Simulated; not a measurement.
# Li2Ta2O6, a composed functional: a self-consistent calculation at fixed positions

Program: an electronic-structure code (development build), plane waves with its own PAW datasets. The cell is strained, with displaced atoms. It was generated, and needn't be a real material.

## Input

Lengths are in Å, energies in eV and positions fractional. Keys for the starting density, mixing and convergence are left out.

```yaml
crystal:
  lattice:
    - [5.118817, 0.005991, -0.014591]
    - [-2.55422, 4.412456, 0.003988]
    - [-0.016465, -2.947036, 4.570615]
  atoms:
    - { symbol: Li, position: [0.301721, 0.594879, 0.875462] }
    - { symbol: Li, position: [0.799389, 0.583814, 0.38193] }
    - { symbol: Ta, position: [0.997188, 0.003258, 0.005304] }
    - { symbol: Ta, position: [0.469793, 0.977064, 0.494152] }
    - { symbol: O, position: [0.14874, 0.514137, 0.231854] }
    - { symbol: O, position: [0.732845, 0.861633, 0.221642] }
    - { symbol: O, position: [0.372118, 0.089885, 0.226727] }
    - { symbol: O, position: [0.231295, 0.098401, 0.694383] }
    - { symbol: O, position: [0.895042, 0.485205, 0.708782] }
    - { symbol: O, position: [0.613431, 0.832163, 0.719989] }
kpoints:
  mp_grid: { grid: [3, 3, 2], shift: [0, 0, 0] }
magnetization:
  spin_polarized: false
scf:
  occupations: { method: cold, width: 0.1604 }
hamiltonian:
  pseudopotentials: { kind: paw }
  xc:
    exchange: pbe
    correlation: pbe
    exx: { coeff: 0.368, omega: 0.182 }
basis:
  ecutwfc: 420
```

## Result

The hybrid ran on the mesh above. Its free energy and density were then corrected to a 4×5×4 mesh, by adding the change that a PBE run showed between the two meshes.

- Free energy: -23690.4237 eV per cell, -2369.0424 eV per atom (its zero depends on the PAW datasets)
- Valence electrons: 68
- k-points at the start of the run: 10
- Spin: not polarised

Electrons near each atom are the smooth valence density's integral over a sphere (radii in Å: Li 1.40, Ta 1.40, O 0.95). The spheres may overlap, only waves up to 11 Å⁻¹ are summed, and the values aren't ionic charges.

| Atom | Electrons |
|---|---|
| Li 1 | 3.64 |
| Li 2 | 3.28 |
| Ta 3 | 11.60 |
| Ta 4 | 12.38 |
| O 5 | 5.98 |
| O 6 | 5.86 |
| O 7 | 5.89 |
| O 8 | 5.92 |
| O 9 | 5.79 |
| O 10 | 5.86 |

Long-wave Fourier components of the smooth valence density, as its integral over the cell times exp(-iG·r), in electrons:

| h k l | d, Å | Re | Im |
|---|---|---|---|
| 0 0 1 | 4.568 | -2.03 | -0.89 |
| 1 -1 0 | 4.215 | -0.99 | 0.91 |
| 1 0 0 | 4.211 | -0.21 | -2.77 |
| 0 1 -1 | 4.205 | -0.16 | 1.11 |
| 1 0 -1 | 3.732 | 15.3 | -1.87 |
| 1 -1 1 | 3.710 | 15.5 | 5.22 |
| 0 1 0 | 3.709 | 16.0 | 5.84 |
| 1 -1 -1 | 2.714 | 9.66 | 3.99 |
| 0 1 -2 | 2.709 | 9.96 | 3.29 |
| 1 0 1 | 2.704 | 8.28 | -0.40 |
| 2 -1 0 | 2.559 | 1.76 | 1.74 |
| 1 1 -1 | 2.554 | 2.24 | 3.49 |
| 1 -2 1 | 2.549 | 3.11 | 1.12 |
| 1 0 -2 | 2.337 | 0.97 | 0.96 |

This state isn't known to be the ground state.
